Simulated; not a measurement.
# Bi2F2I2, PBE: a self-consistent calculation at fixed positions

Program: an electronic-structure code (development build), plane waves with its own PAW datasets. The cell is a known structure type with other elements put in, at an estimated volume. It was generated, and needn't be a real material.

## Input

Lengths are in Å, energies in eV and positions fractional. Keys for the starting density, mixing and convergence are left out.

```yaml
crystal:
  lattice:
    - [4.082523, 0.0, 0.0]
    - [0.0, 4.082523, 0.0]
    - [0.0, 0.0, 9.305301]
  atoms:
    - { symbol: Bi, position: [0.0, 0.5, 0.132] }
    - { symbol: Bi, position: [0.5, 0.0, 0.868] }
    - { symbol: F, position: [0.0, 0.0, 0.0] }
    - { symbol: F, position: [0.5, 0.5, 0.0] }
    - { symbol: I, position: [0.0, 0.5, 0.667] }
    - { symbol: I, position: [0.5, 0.0, 0.333] }
kpoints:
  mp_grid: { grid: [5, 5, 2], shift: [0.0, 0.0, 0.5] }
magnetization:
  spin_polarized: false
scf:
  occupations: { method: fermi_dirac, width: 0.0101 }
  lower_state_search: "off"
hamiltonian:
  pseudopotentials: { kind: paw }
  xc: pbe
basis:
  ecutwfc: 420
```

## Result

- Free energy: -41434.8245 eV per cell, -6905.8041 eV per atom (its zero depends on the PAW datasets)
- Energy extrapolated to zero smearing: -41434.8245 eV per cell
- Valence electrons: 78
- k-points at the start of the run: 6
- Spin: not polarised

Electrons near each atom are the smooth valence density's integral over a sphere (radii in Å: Bi 1.40, F 0.96, I 1.40). The spheres may overlap, only waves up to 11 Å⁻¹ are summed, and the values aren't ionic charges.

| Atom | Electrons |
|---|---|
| Bi 1 | 12.61 |
| Bi 2 | 12.61 |
| F 3 | 6.71 |
| F 4 | 6.71 |
| I 5 | 15.04 |
| I 6 | 15.04 |

Long-wave Fourier components of the smooth valence density, as its integral over the cell times exp(-iG·r), in electrons:

| h k l | d, Å | Re | Im |
|---|---|---|---|
| 0 0 1 | 9.305 | 16.2 | 0.00 |
| 0 0 2 | 4.653 | -2.94 | 0.00 |
| 0 1 1 | 3.739 | 0.00 | -6.63 |
| 0 1 -1 | 3.739 | 0.00 | 6.63 |
| 1 0 1 | 3.739 | 0.00 | 6.63 |
| 1 0 -1 | 3.739 | 0.00 | -6.63 |
| 0 0 3 | 3.102 | 18.9 | 0.00 |
| 0 1 2 | 3.069 | 0.00 | 33.7 |
| 0 1 -2 | 3.069 | 0.00 | -33.7 |
| 1 0 2 | 3.069 | 0.00 | -33.7 |
| 1 0 -2 | 3.069 | 0.00 | 33.7 |
| 1 1 0 | 2.887 | -23.9 | 0.00 |
| 1 -1 0 | 2.887 | -23.9 | 0.00 |
| 1 1 1 | 2.757 | 9.97 | 0.00 |

This state isn't known to be the ground state.
